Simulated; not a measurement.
# PbNiO3, HSE06: a self-consistent calculation at fixed positions

Program: an electronic-structure code (development build), plane waves with its own PAW datasets. The cell is a known structure type with other elements put in, at an estimated volume. It was generated, and needn't be a real material.

## Input

Lengths are in Å, energies in eV and positions fractional. Keys for the starting density, mixing and convergence are left out.

```yaml
crystal:
  lattice:
    - [3.84754, 0.0, 0.0]
    - [0.0, 3.84754, 0.0]
    - [0.0, 0.0, 3.84754]
  atoms:
    - { symbol: Pb, position: [0.0, 0.0, 0.0] }
    - { symbol: Ni, position: [0.5, 0.5, 0.5], spin: 2.0 }
    - { symbol: O, position: [0.0, 0.5, 0.5] }
    - { symbol: O, position: [0.5, 0.0, 0.5] }
    - { symbol: O, position: [0.5, 0.5, 0.0] }
kpoints:
  mp_grid: { grid: [5, 5, 5], shift: [0, 0, 0] }
magnetization:
  spin_polarized: true
scf:
  occupations: { method: fermi_dirac }
hamiltonian:
  pseudopotentials: { kind: paw }
  xc: hse06
basis:
  ecutwfc: 420
```

## Result

- Free energy: -19444.9096 eV per cell, -3888.9819 eV per atom (its zero depends on the PAW datasets)
- Energy extrapolated to zero smearing: -19444.8953 eV per cell
- Valence electrons: 50
- k-points at the start of the run: 10
- Spin: collinear
- Total spin moment of the cell: about 0.0 μB

Electrons near each atom are the smooth valence density's integral over a sphere (radii in Å: Pb 1.40, Ni 1.38, O 0.95). The spheres may overlap, only waves up to 11 Å⁻¹ are summed, and the values aren't ionic charges. The spin moments are the program's own, from other spheres that don't overlap.

| Atom | Electrons | Spin moment, μB |
|---|---|---|
| Pb 1 | 11.63 | 0.11 |
| Ni 2 | 18.48 | -1.05 |
| O 3 | 5.63 | 0.31 |
| O 4 | 5.63 | 0.31 |
| O 5 | 5.63 | 0.31 |

Long-wave Fourier components of the smooth valence density, as its integral over the cell times exp(-iG·r), in electrons:

| h k l | d, Å | Re | Im |
|---|---|---|---|
| 0 0 1 | 3.848 | -10.6 | 0.00 |
| 0 1 0 | 3.848 | -10.6 | 0.00 |
| 1 0 0 | 3.848 | -10.6 | 0.00 |
| 0 1 1 | 2.721 | 15.2 | 0.00 |
| 0 1 -1 | 2.721 | 15.2 | 0.00 |
| 1 0 1 | 2.721 | 15.2 | 0.00 |
| 1 0 -1 | 2.721 | 15.2 | 0.00 |
| 1 1 0 | 2.721 | 15.2 | 0.00 |
| 1 -1 0 | 2.721 | 15.2 | 0.00 |
| 1 1 1 | 2.221 | 4.16 | 0.00 |
| 1 1 -1 | 2.221 | 4.16 | 0.00 |
| 1 -1 1 | 2.221 | 4.16 | 0.00 |
| 1 -1 -1 | 2.221 | 4.16 | 0.00 |
| 0 0 2 | 1.924 | 22.6 | 0.00 |

This state isn't known to be the ground state.
